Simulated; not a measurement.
# La2O2I2, HSE06: a self-consistent calculation at fixed positions

Program: an electronic-structure code (development build), plane waves with its own PAW datasets. The cell matches entry 9009171 of the Crystallography Open Database, at 1.008 times its volume per atom.

## Input

Lengths are in Å, energies in eV and positions fractional. Keys for the starting density, mixing and convergence are left out.

```yaml
crystal:
  lattice:
    - [4.155303, 0.0, 0.0]
    - [0.0, 4.155303, 0.0]
    - [0.0, 0.0, 9.150891]
  atoms:
    - { symbol: La, position: [0.0, 0.5, 0.135] }
    - { symbol: La, position: [0.5, 0.0, 0.865] }
    - { symbol: O, position: [0.0, 0.0, 0.0] }
    - { symbol: O, position: [0.5, 0.5, 0.0] }
    - { symbol: I, position: [0.0, 0.5, 0.66] }
    - { symbol: I, position: [0.5, 0.0, 0.34] }
kpoints:
  mp_grid: { grid: [3, 3, 1], shift: [0, 0, 0] }
magnetization:
  spin_polarized: false
scf:
  occupations: { method: cold, width: 0.2482 }
hamiltonian:
  pseudopotentials: { kind: paw }
  xc: hse06
basis:
  ecutwfc: 420
```

## Result

The hybrid ran on the mesh above. Its free energy and density were then corrected to a 4×4×2 mesh, by adding the change that a PBE run showed between the two meshes.

- Free energy: -28691.0758 eV per cell, -4781.8460 eV per atom (its zero depends on the PAW datasets)
- Valence electrons: 68
- k-points at the start of the run: 3
- Spin: not polarised

Electrons near each atom are the smooth valence density's integral over a sphere (radii in Å: La 1.40, O 0.95, I 1.40). The spheres may overlap, only waves up to 11 Å⁻¹ are summed, and the values aren't ionic charges.

| Atom | Electrons |
|---|---|
| La 1 | 8.15 |
| La 2 | 8.15 |
| O 3 | 5.72 |
| O 4 | 5.72 |
| I 5 | 15.16 |
| I 6 | 15.16 |

Long-wave Fourier components of the smooth valence density, as its integral over the cell times exp(-iG·r), in electrons:

| h k l | d, Å | Re | Im |
|---|---|---|---|
| 0 0 1 | 9.151 | 7.36 | 0.00 |
| 0 0 2 | 4.575 | -2.02 | 0.00 |
| 0 1 1 | 3.784 | 0.00 | -12.2 |
| 0 1 -1 | 3.784 | 0.00 | 12.2 |
| 1 0 1 | 3.784 | 0.00 | 12.2 |
| 1 0 -1 | 3.784 | 0.00 | -12.2 |
| 0 1 2 | 3.076 | 0.00 | 27.0 |
| 0 1 -2 | 3.076 | 0.00 | -27.0 |
| 1 0 2 | 3.076 | 0.00 | -27.0 |
| 1 0 -2 | 3.076 | 0.00 | 27.0 |
| 0 0 3 | 3.050 | 22.8 | 0.00 |
| 1 1 0 | 2.938 | -18.5 | 0.00 |
| 1 -1 0 | 2.938 | -18.5 | 0.00 |
| 1 1 1 | 2.798 | 14.2 | 0.00 |

This state isn't known to be the ground state.
